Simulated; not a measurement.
# Cs4Au4, a composed functional: a self-consistent calculation at fixed positions

Program: an electronic-structure code (development build), plane waves with its own PAW datasets. The cell is strained, with displaced atoms. It was generated, and needn't be a real material.

## Input

Lengths are in Å, energies in eV and positions fractional. Keys for the starting density, mixing and convergence are left out.

```yaml
crystal:
  lattice:
    - [4.276496, 3.971583, -4.095413]
    - [-4.408677, 4.1329, 4.124549]
    - [4.211797, -0.051522, 3.979191]
  atoms:
    - { symbol: Cs, position: [0.261813, 0.245504, 0.486705] }
    - { symbol: Cs, position: [0.707379, 0.747325, 0.528684] }
    - { symbol: Cs, position: [0.523245, 0.015946, 0.036578] }
    - { symbol: Cs, position: [0.993069, 0.507622, 0.026986] }
    - { symbol: Au, position: [0.977971, 0.994054, 0.954376] }
    - { symbol: Au, position: [0.519807, 0.520375, 0.005622] }
    - { symbol: Au, position: [0.708762, 0.263419, 0.479109] }
    - { symbol: Au, position: [0.241729, 0.776626, 0.557784] }
kpoints:
  mp_grid: { grid: [3, 3, 3], shift: [0.0, 0.5, 0.0] }
magnetization:
  spin_polarized: false
scf:
  occupations: { method: fermi_dirac }
  lower_state_search: "off"
hamiltonian:
  pseudopotentials: { kind: paw }
  xc: { exchange: r2scan, correlation: pbe }
basis:
  ecutwfc: 500
```

## Result

- Free energy: -75389.5031 eV per cell, -9423.6879 eV per atom (its zero depends on the PAW datasets)
- Energy extrapolated to zero smearing: -75389.5031 eV per cell
- Valence electrons: 112
- k-points at the start of the run: 14
- Spin: not polarised

Electrons near each atom are the smooth valence density's integral over a sphere (radii in Å: Cs 1.40, Au 1.40). The spheres may overlap, only waves up to 11 Å⁻¹ are summed, and the values aren't ionic charges.

| Atom | Electrons |
|---|---|
| Cs 1 | 6.71 |
| Cs 2 | 6.72 |
| Cs 3 | 6.72 |
| Cs 4 | 6.71 |
| Au 5 | 17.83 |
| Au 6 | 17.84 |
| Au 7 | 17.86 |
| Au 8 | 17.83 |

Long-wave Fourier components of the smooth valence density, as its integral over the cell times exp(-iG·r), in electrons:

| h k l | d, Å | Re | Im |
|---|---|---|---|
| 0 1 0 | 6.788 | 1.60 | 2.31 |
| 1 0 0 | 6.621 | -5.82 | 5.04 |
| 1 -1 0 | 5.968 | 1.10 | -6.89 |
| 0 0 1 | 5.785 | 0.41 | 5.94 |
| 0 1 -1 | 4.505 | 7.19 | -2.32 |
| 1 0 1 | 4.394 | 10.0 | 10.3 |
| 1 0 -1 | 4.320 | -1.35 | -0.95 |
| 0 1 1 | 4.307 | -10.4 | 8.75 |
| 1 -1 1 | 4.274 | 37.2 | 11.4 |
| 1 1 0 | 4.051 | 38.8 | -0.19 |
| 1 -1 -1 | 4.043 | 37.2 | 5.80 |
| 1 -2 0 | 3.610 | 2.07 | -0.25 |
| 2 -1 0 | 3.534 | 1.06 | 4.97 |
| 0 2 0 | 3.394 | 0.36 | 2.70 |

This state isn't known to be the ground state.
